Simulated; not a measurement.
# OHg, HSE06 with spin-orbit coupling: a self-consistent calculation at fixed positions

Program: an electronic-structure code (development build), plane waves with its own PAW datasets. The cell is a known structure type with other elements put in, then strained and with its atoms displaced. It was generated, and needn't be a real material.

## Input

Lengths are in Å, energies in eV and positions fractional. Keys for the starting density, mixing and convergence are left out.

```yaml
crystal:
  lattice:
    - [-0.02492, 2.494339, 2.497541]
    - [2.328184, 0.064131, 2.408489]
    - [2.51638, 2.593484, -0.124065]
  atoms:
    - { symbol: O, position: [0.984129, 0.022373, 0.004509] }
    - { symbol: Hg, position: [0.487171, 0.522187, 0.508465] }
kpoints:
  mp_grid: { grid: [4, 4, 4], shift: [0, 0, 0] }
magnetization:
  noncollinear: true
  spin_orbit: true
scf:
  occupations: { method: methfessel_paxton, width: 0.2868 }
hamiltonian:
  pseudopotentials: { kind: paw_fr }
  xc: hse06
basis:
  ecutwfc: 420
```

## Result

The hybrid ran on the mesh above. Its free energy and density were then corrected to a 6×7×6 mesh, by adding the change that a PBE run showed between the two meshes.

- Free energy: -14396.6389 eV per cell, -7198.3195 eV per atom (its zero depends on the PAW datasets)
- Valence electrons: 26
- k-points at the start of the run: 36
- Spin: spinor wavefunctions, with every site's spin moment under 0.01 μB

Electrons near each atom are the smooth valence density's integral over a sphere (radii in Å: O 0.95, Hg 1.40). The spheres may overlap, only waves up to 11 Å⁻¹ are summed, and the values aren't ionic charges.

| Atom | Electrons |
|---|---|
| O 1 | 5.49 |
| Hg 2 | 18.33 |

Long-wave Fourier components of the smooth valence density, as the integral over the cell of the density times exp(-iG·r), in electrons:

| h k l | d, Å | Re | Im |
|---|---|---|---|
| 0 0 1 | 3.030 | -8.05 | 0.54 |
| 1 0 0 | 2.873 | -7.69 | -0.54 |
| 1 1 1 | 2.834 | -7.55 | 1.03 |
| 0 1 0 | 2.735 | -7.28 | 1.02 |
| 1 1 0 | 2.508 | 14.4 | -0.78 |
| 1 0 1 | 2.508 | 14.4 | 0.56 |
| 0 1 1 | 2.424 | 13.7 | -2.58 |
| 1 0 -1 | 1.823 | 9.18 | 1.22 |
| 1 1 2 | 1.803 | 8.98 | -1.32 |
| 0 1 -1 | 1.782 | 8.81 | -0.82 |
| 2 1 1 | 1.765 | 8.68 | -0.12 |
| 1 -1 0 | 1.689 | 7.76 | 1.78 |
| 1 2 1 | 1.673 | 7.58 | -1.85 |
| 1 1 -1 | 1.559 | -2.94 | 0.00 |

This state isn't known to be the ground state.
